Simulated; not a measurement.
# Pd4Sn12, PBE: a self-consistent calculation at fixed positions

Program: an electronic-structure code (development build), plane waves with its own PAW datasets. The cell matches entry 1522863 of the Crystallography Open Database, at 0.991 times its volume per atom.

## Input

Lengths are in Å, energies in eV and positions fractional. Keys for the starting density, mixing and convergence are left out.

```yaml
crystal:
  lattice:
    - [8.57315146, 3.22490058, 0.0]
    - [8.57315146, -3.22490058, 0.0]
    - [0.0, 0.0, -6.4797075]
  atoms:
    - { symbol: Pd, position: [0.084, 0.084, 0.0], spin: 1.3 }
    - { symbol: Pd, position: [0.416, 0.416, 0.5], spin: -1.3 }
    - { symbol: Pd, position: [0.916, 0.916, 0.0], spin: 1.3 }
    - { symbol: Pd, position: [0.584, 0.584, 0.5], spin: -1.3 }
    - { symbol: Sn, position: [0.498, 0.838, 0.83] }
    - { symbol: Sn, position: [0.002, 0.662, 0.33] }
    - { symbol: Sn, position: [0.838, 0.498, 0.17] }
    - { symbol: Sn, position: [0.662, 0.002, 0.67] }
    - { symbol: Sn, position: [0.502, 0.162, 0.17] }
    - { symbol: Sn, position: [0.998, 0.338, 0.67] }
    - { symbol: Sn, position: [0.162, 0.502, 0.83] }
    - { symbol: Sn, position: [0.338, 0.998, 0.33] }
    - { symbol: Sn, position: [0.17, 0.83, 0.67] }
    - { symbol: Sn, position: [0.33, 0.67, 0.17] }
    - { symbol: Sn, position: [0.83, 0.17, 0.33] }
    - { symbol: Sn, position: [0.67, 0.33, 0.83] }
kpoints:
  mp_grid: { grid: [3, 3, 3], shift: [0.5, 0.5, 0.0] }
magnetization:
  spin_polarized: true
scf:
  occupations: { method: methfessel_paxton, width: 0.0532 }
hamiltonian:
  pseudopotentials: { kind: paw }
  xc: pbe
basis:
  ecutwfc: 420
```

## Result

- Free energy: -100186.0576 eV per cell, -6261.6286 eV per atom (its zero depends on the PAW datasets)
- Energy extrapolated to zero smearing: -100186.0567 eV per cell
- Valence electrons: 240
- k-points at the start of the run: 10
- Spin: collinear, with every site's spin moment under 0.01 μB

Electrons near each atom are the smooth valence density's integral over a sphere (radii in Å: Pd 1.40, Sn 1.40). The spheres may overlap, only waves up to 11 Å⁻¹ are summed, and the values aren't ionic charges.

| Atom | Electrons |
|---|---|
| Pd 1 | 17.45 |
| Pd 2 | 17.45 |
| Pd 3 | 17.45 |
| Pd 4 | 17.45 |
| Sn 5 | 12.22 |
| Sn 6 | 12.22 |
| Sn 7 | 12.22 |
| Sn 8 | 12.22 |
| Sn 9 | 12.22 |
| Sn 10 | 12.22 |
| Sn 11 | 12.22 |
| Sn 12 | 12.22 |
| Sn 13 | 12.27 |
| Sn 14 | 12.27 |
| Sn 15 | 12.27 |
| Sn 16 | 12.27 |

Long-wave Fourier components of the smooth valence density, as its integral over the cell times exp(-iG·r), in electrons:

| h k l | d, Å | Re | Im |
|---|---|---|---|
| 1 1 0 | 8.573 | 31.9 | 0.00 |
| 0 1 1 | 4.417 | 30.9 | 0.00 |
| 0 1 -1 | 4.417 | 30.9 | 0.00 |
| 1 0 1 | 4.417 | 30.9 | 0.00 |
| 1 0 -1 | 4.417 | 30.9 | 0.00 |
| 2 2 0 | 4.287 | -27.3 | 0.00 |
| 1 2 1 | 3.570 | 7.92 | 0.00 |
| 1 2 -1 | 3.570 | 7.92 | 0.00 |
| 2 1 1 | 3.570 | 7.92 | 0.00 |
| 2 1 -1 | 3.570 | 7.92 | 0.00 |
| 0 0 2 | 3.240 | -6.23 | 0.00 |
| 1 -1 0 | 3.225 | -6.15 | 0.00 |
| 1 1 2 | 3.031 | 23.7 | 0.00 |
| 1 1 -2 | 3.031 | 23.7 | 0.00 |

This state isn't known to be the ground state.
